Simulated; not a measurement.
# Ru2Tl4, r2SCAN: a self-consistent calculation at fixed positions

Program: an electronic-structure code (development build), plane waves with its own PAW datasets. The cell is a known structure type with other elements put in, then strained and with its atoms displaced. It was generated, and needn't be a real material.

## Input

Lengths are in Å, energies in eV and positions fractional. Keys for the starting density, mixing and convergence are left out.

```yaml
crystal:
  lattice:
    - [5.885489, -0.019975, 0.051505]
    - [-0.022483, 6.749387, 0.009551]
    - [0.027836, 0.004586, 3.236359]
  atoms:
    - { symbol: Ru, position: [0.065283, 0.938938, 0.062934] }
    - { symbol: Ru, position: [0.482032, 0.493897, 0.644238] }
    - { symbol: Tl, position: [0.161225, 0.372745, 0.007612] }
    - { symbol: Tl, position: [0.875171, 0.57927, 0.872234] }
    - { symbol: Tl, position: [0.702419, 0.137421, 0.53159] }
    - { symbol: Tl, position: [0.355847, 0.894129, 0.574228] }
kpoints:
  mp_grid: { grid: [3, 3, 6], shift: [0.5, 0.0, 0.5] }
magnetization:
  spin_polarized: false
scf:
  occupations: { method: fermi_dirac }
  lower_state_search: "off"
hamiltonian:
  pseudopotentials: { kind: paw }
  xc: r2scan
basis:
  ecutwfc: 500
```

## Result

- Free energy: -57606.5224 eV per cell, -9601.0871 eV per atom (its zero depends on the PAW datasets)
- Energy extrapolated to zero smearing: -57606.4471 eV per cell
- Valence electrons: 84
- k-points at the start of the run: 27
- Spin: not polarised

Electrons near each atom are the smooth valence density's integral over a sphere (radii in Å: Ru 1.40, Tl 1.40). The spheres may overlap, only waves up to 11 Å⁻¹ are summed, and the values aren't ionic charges.

| Atom | Electrons |
|---|---|
| Ru 1 | 15.36 |
| Ru 2 | 15.29 |
| Tl 3 | 11.89 |
| Tl 4 | 11.79 |
| Tl 5 | 11.42 |
| Tl 6 | 11.79 |

Long-wave Fourier components of the smooth valence density, as its integral over the cell times exp(-iG·r), in electrons:

| h k l | d, Å | Re | Im |
|---|---|---|---|
| 0 1 0 | 6.749 | -2.59 | 0.55 |
| 1 0 0 | 5.885 | 2.42 | -6.85 |
| 1 -1 0 | 4.450 | 3.19 | -6.50 |
| 1 1 0 | 4.421 | 11.8 | -0.59 |
| 0 2 0 | 3.375 | 23.0 | 9.44 |
| 0 0 1 | 3.236 | 1.88 | 14.0 |
| 2 0 0 | 2.942 | 5.67 | -1.49 |
| 1 -2 0 | 2.936 | -25.2 | -6.12 |
| 0 1 1 | 2.921 | -5.57 | -9.40 |
| 1 2 0 | 2.919 | 22.5 | -0.58 |
| 0 1 -1 | 2.915 | -2.16 | 13.9 |
| 1 0 1 | 2.857 | 22.6 | -16.2 |
| 1 0 -1 | 2.815 | 28.4 | 2.82 |
| 2 -1 0 | 2.704 | 5.02 | -13.7 |

This state isn't known to be the ground state.
